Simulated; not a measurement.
# BiS2, PBE: a self-consistent calculation at fixed positions

Program: an electronic-structure code (development build), plane waves with its own PAW datasets. The cell is a crystal's, with a point defect. It was generated, and needn't be a real material.

## Input

Lengths are in Å, energies in eV and positions fractional. Keys for the starting density, mixing and convergence are left out.

```yaml
crystal:
  lattice:
    - [-0.031778, 3.47884, 3.42921]
    - [3.428232, -0.022351, 3.419782]
    - [3.387839, 3.42902, 0.018042]
  atoms:
    - { symbol: Bi, position: [0.489482, 0.52222, 0.475379] }
    - { symbol: S, position: [0.994268, 0.026636, 0.001155] }
    - { symbol: S, position: [0.187506, 0.249353, 0.254492] }
kpoints:
  mp_grid: { grid: [5, 5, 5], shift: [0.5, 0.5, 0.0] }
magnetization:
  spin_polarized: false
scf:
  occupations: { method: fermi_dirac }
  lower_state_search: "off"
hamiltonian:
  pseudopotentials: { kind: paw }
  xc: pbe
basis:
  ecutwfc: 420
```

## Result

- Free energy: -14199.3888 eV per cell, -4733.1296 eV per atom (its zero depends on the PAW datasets)
- Energy extrapolated to zero smearing: -14199.3583 eV per cell
- Valence electrons: 27
- k-points at the start of the run: 63
- Spin: not polarised

Electrons near each atom are the smooth valence density's integral over a sphere (radii in Å: Bi 1.40, S 1.32). The spheres may overlap, only waves up to 11 Å⁻¹ are summed, and the values aren't ionic charges.

| Atom | Electrons |
|---|---|
| Bi 1 | 12.51 |
| S 2 | 5.03 |
| S 3 | 5.07 |

Long-wave Fourier components of the smooth valence density, as its integral over the cell times exp(-iG·r), in electrons:

| h k l | d, Å | Re | Im |
|---|---|---|---|
| 1 0 0 | 4.000 | -4.75 | -4.01 |
| 0 1 0 | 3.986 | -6.14 | -2.99 |
| 1 1 1 | 3.952 | -7.41 | 2.16 |
| 0 0 1 | 3.925 | -6.11 | -5.24 |
| 1 0 1 | 3.464 | 8.98 | 0.91 |
| 0 1 1 | 3.423 | 8.84 | -0.35 |
| 1 1 0 | 3.415 | 9.08 | -2.27 |
| 1 -1 0 | 2.461 | 9.08 | 2.20 |
| 2 1 1 | 2.442 | 8.83 | 1.86 |
| 0 1 -1 | 2.422 | 8.86 | -1.95 |
| 1 2 1 | 2.421 | 9.05 | -0.25 |
| 1 0 -1 | 2.415 | 8.90 | 0.16 |
| 1 1 2 | 2.410 | 8.95 | 1.70 |
| 2 0 1 | 2.100 | -4.36 | -0.65 |

This state isn't known to be the ground state.
